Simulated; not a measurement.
# Ba2MnO6, HSE06: a self-consistent calculation at fixed positions

Program: an electronic-structure code (development build), plane waves with its own PAW datasets. The cell is a crystal's, with a point defect. It was generated, and needn't be a real material.

## Input

Lengths are in Å, energies in eV and positions fractional. Keys for the starting density, mixing and convergence are left out.

```yaml
crystal:
  lattice:
    - [-0.095696, 4.395736, 4.320996]
    - [4.279597, -0.049346, 4.274646]
    - [4.187801, 4.25759, 0.04245]
  atoms:
    - { symbol: Ba, position: [0.277482, 0.191623, 0.259068] }
    - { symbol: Ba, position: [0.749923, 0.795474, 0.793051] }
    - { symbol: Mn, position: [0.519457, 0.507519, 0.447452] }
    - { symbol: O, position: [0.743239, 0.295224, 0.25452] }
    - { symbol: O, position: [0.21064, 0.76542, 0.276532] }
    - { symbol: O, position: [0.30354, 0.810265, 0.71952] }
    - { symbol: O, position: [0.857252, 0.242625, 0.697578] }
    - { symbol: O, position: [0.217219, 0.243933, 0.749849] }
    - { symbol: O, position: [0.702264, 0.783093, 0.305527] }
kpoints:
  mp_grid: { grid: [2, 2, 2], shift: [0, 0, 0] }
magnetization:
  spin_polarized: false
scf:
  occupations: { method: fermi_dirac }
hamiltonian:
  pseudopotentials: { kind: paw }
  xc: hse06
total_charge: 1
basis:
  ecutwfc: 420
```

## Result

The hybrid ran on the mesh above. Its free energy and density were then corrected to a 4×4×4 mesh, by adding the change that a PBE run showed between the two meshes.

- Free energy: -19202.3440 eV per cell, -2133.5938 eV per atom (its zero depends on the PAW datasets)
- Valence electrons: 70
- k-points at the start of the run: 8
- Spin: not polarised

Electrons near each atom are the smooth valence density's integral over a sphere (radii in Å: Ba 1.40, Mn 1.40, O 0.95). The spheres may overlap, only waves up to 11 Å⁻¹ are summed, and the values aren't ionic charges.

| Atom | Electrons |
|---|---|
| Ba 1 | 7.33 |
| Ba 2 | 7.26 |
| Mn 3 | 14.54 |
| O 4 | 5.47 |
| O 5 | 5.34 |
| O 6 | 5.24 |
| O 7 | 5.28 |
| O 8 | 5.25 |
| O 9 | 5.36 |

Long-wave Fourier components of the smooth valence density, as its integral over the cell times exp(-iG·r), in electrons:

| h k l | d, Å | Re | Im |
|---|---|---|---|
| 1 0 0 | 5.075 | -11.4 | 0.67 |
| 0 1 0 | 5.003 | -5.85 | 0.49 |
| 1 1 1 | 4.928 | -11.0 | -1.92 |
| 0 0 1 | 4.864 | -16.2 | -4.43 |
| 1 0 1 | 4.348 | 11.2 | 6.86 |
| 0 1 1 | 4.279 | 11.0 | 5.11 |
| 1 1 0 | 4.276 | 9.06 | -10.3 |
| 1 -1 0 | 3.118 | 8.96 | 1.15 |
| 2 1 1 | 3.080 | 8.60 | -5.37 |
| 1 0 -1 | 3.025 | 6.27 | -7.56 |
| 1 2 1 | 3.024 | 9.61 | 5.18 |
| 0 1 -1 | 3.018 | 6.65 | -5.79 |
| 1 1 2 | 2.985 | 5.45 | 4.55 |
| 2 0 1 | 2.661 | -15.3 | 1.43 |

This state isn't known to be the ground state.
